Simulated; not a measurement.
# Cr2B6Ce, PBE: a self-consistent calculation at fixed positions

Program: an electronic-structure code (development build), plane waves with its own PAW datasets. The cell is strained, with displaced atoms. It was generated, and needn't be a real material.

## Input

Lengths are in Å, energies in eV and positions fractional. Keys for the starting density, mixing and convergence are left out.

```yaml
crystal:
  lattice:
    - [0.005689, 0.001269, 3.135228]
    - [3.325147, -4.212676, 1.571927]
    - [3.324377, 4.216555, -1.559897]
  atoms:
    - { symbol: Cr, position: [0.121277, 0.905255, 0.164076] }
    - { symbol: Cr, position: [0.853866, 0.144812, 0.851672] }
    - { symbol: B, position: [0.362762, 0.886128, 0.567686] }
    - { symbol: B, position: [0.685414, 0.11425, 0.469452] }
    - { symbol: B, position: [0.649261, 0.536574, 0.88067] }
    - { symbol: B, position: [0.343329, 0.454319, 0.125318] }
    - { symbol: B, position: [0.524904, 0.900957, 0.874984] }
    - { symbol: B, position: [0.489986, 0.123078, 0.106364] }
    - { symbol: Ce, position: [0.977845, 0.497843, 0.485294] }
kpoints:
  mp_grid: { grid: [6, 4, 4], shift: [0.0, 0.5, 0.5] }
magnetization:
  spin_polarized: false
scf:
  occupations: { method: fermi_dirac, width: 0.0107 }
  lower_state_search: "off"
hamiltonian:
  pseudopotentials: { kind: paw }
  xc: pbe
basis:
  ecutwfc: 420
```

## Result

- Free energy: -14265.8019 eV per cell, -1585.0891 eV per atom (its zero depends on the PAW datasets)
- Energy extrapolated to zero smearing: -14265.8010 eV per cell
- Valence electrons: 58
- k-points at the start of the run: 48
- Spin: not polarised

Electrons near each atom are the smooth valence density's integral over a sphere (radii in Å: Cr 1.40, B 1.15, Ce 1.40). The spheres may overlap, only waves up to 11 Å⁻¹ are summed, and the values aren't ionic charges.

| Atom | Electrons |
|---|---|
| Cr 1 | 14.19 |
| Cr 2 | 14.51 |
| B 3 | 3.08 |
| B 4 | 2.94 |
| B 5 | 2.76 |
| B 6 | 2.92 |
| B 7 | 3.81 |
| B 8 | 3.84 |
| Ce 9 | 9.71 |

Long-wave Fourier components of the smooth valence density, as its integral over the cell times exp(-iG·r), in electrons:

| h k l | d, Å | Re | Im |
|---|---|---|---|
| 0 0 1 | 5.224 | 7.31 | -0.82 |
| 0 1 0 | 5.218 | 11.5 | -3.31 |
| 0 1 -1 | 4.215 | 3.49 | -1.11 |
| 0 1 1 | 3.325 | 19.4 | -3.12 |
| 1 0 0 | 2.939 | 11.0 | 1.91 |
| 1 1 -1 | 2.938 | 11.0 | 0.45 |
| 1 1 0 | 2.840 | 13.1 | -1.82 |
| 1 0 -1 | 2.832 | 13.1 | 2.29 |
| 0 0 2 | 2.612 | -1.10 | 0.88 |
| 0 2 0 | 2.609 | 7.06 | -0.18 |
| 0 1 -2 | 2.590 | -15.9 | 1.32 |
| 0 2 -1 | 2.587 | -13.4 | 3.44 |
| 1 0 1 | 2.357 | -8.34 | -1.07 |
| 1 2 -1 | 2.354 | -5.83 | 0.58 |

This state isn't known to be the ground state.
